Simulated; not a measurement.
# Ru2Bi4, r2SCAN +U: a self-consistent calculation at fixed positions

Program: an electronic-structure code (development build), plane waves with its own PAW datasets. The cell is a known structure type with other elements put in, at an estimated volume. It was generated, and needn't be a real material.

## Input

Lengths are in Å, energies in eV and positions fractional. Keys for the starting density, mixing and convergence are left out.

```yaml
crystal:
  lattice:
    - [-3.38324518, 3.38324518, 2.97731655]
    - [3.38324518, -3.38324518, 2.97731655]
    - [3.38324518, 3.38324518, -2.97731655]
  atoms:
    - { symbol: Ru, position: [0.25, 0.25, 0.0] }
    - { symbol: Ru, position: [0.75, 0.75, 0.0] }
    - { symbol: Bi, position: [0.658, 0.158, 0.816] }
    - { symbol: Bi, position: [0.158, 0.342, 0.5] }
    - { symbol: Bi, position: [0.342, 0.842, 0.184] }
    - { symbol: Bi, position: [0.842, 0.658, 0.5] }
kpoints:
  mp_grid: { grid: [4, 4, 4], shift: [0.5, 0.5, 0.5] }
magnetization:
  spin_polarized: false
scf:
  occupations: { method: fermi_dirac }
  lower_state_search: "off"
hamiltonian:
  pseudopotentials: { kind: paw }
  xc: r2scan
  hubbard:
    projectors: all-electron-ortho-atomic
    sites: [{ species: Ru, l: d, u_eff: 3.6 }]
basis:
  ecutwfc: 500
```

## Result

- Free energy: -61417.5796 eV per cell, -10236.2633 eV per atom (its zero depends on the PAW datasets)
- Energy extrapolated to zero smearing: -61417.5244 eV per cell
- Valence electrons: 92
- k-points at the start of the run: 11
- Spin: not polarised

Electrons near each atom are the smooth valence density's integral over a sphere (radii in Å: Ru 1.40, Bi 1.40). The spheres may overlap, only waves up to 11 Å⁻¹ are summed, and the values aren't ionic charges.

| Atom | Electrons |
|---|---|
| Ru 1 | 15.15 |
| Ru 2 | 15.15 |
| Bi 3 | 12.85 |
| Bi 4 | 12.85 |
| Bi 5 | 12.85 |
| Bi 6 | 12.85 |

Eigenvalues of the Hubbard occupation matrices (for one spin):

- Ru 1 4d: 0.72 0.76 0.80 0.80 0.80
- Ru 2 4d: 0.72 0.76 0.80 0.80 0.80

Long-wave Fourier components of the smooth valence density, as its integral over the cell times exp(-iG·r), in electrons:

| h k l | d, Å | Re | Im |
|---|---|---|---|
| 1 -1 0 | 4.785 | 12.7 | 0.00 |
| 0 0 1 | 4.785 | 12.7 | 0.00 |
| 1 -1 -1 | 3.383 | 7.33 | 0.00 |
| 1 -1 1 | 3.383 | 7.33 | 0.00 |
| 1 1 -1 | 2.977 | 11.9 | 0.00 |
| 1 -2 0 | 2.698 | -21.4 | 0.00 |
| 0 1 1 | 2.698 | 21.4 | 0.00 |
| 1 0 1 | 2.698 | -21.4 | 0.00 |
| 1 0 -2 | 2.698 | 21.4 | 0.00 |
| 1 -2 1 | 2.698 | 21.4 | 0.00 |
| 2 -1 0 | 2.698 | 21.4 | 0.00 |
| 2 -1 -1 | 2.698 | -21.4 | 0.00 |
| 0 1 -2 | 2.698 | -21.4 | 0.00 |
| 0 2 -1 | 2.528 | -24.0 | 0.00 |

This state isn't known to be the ground state.
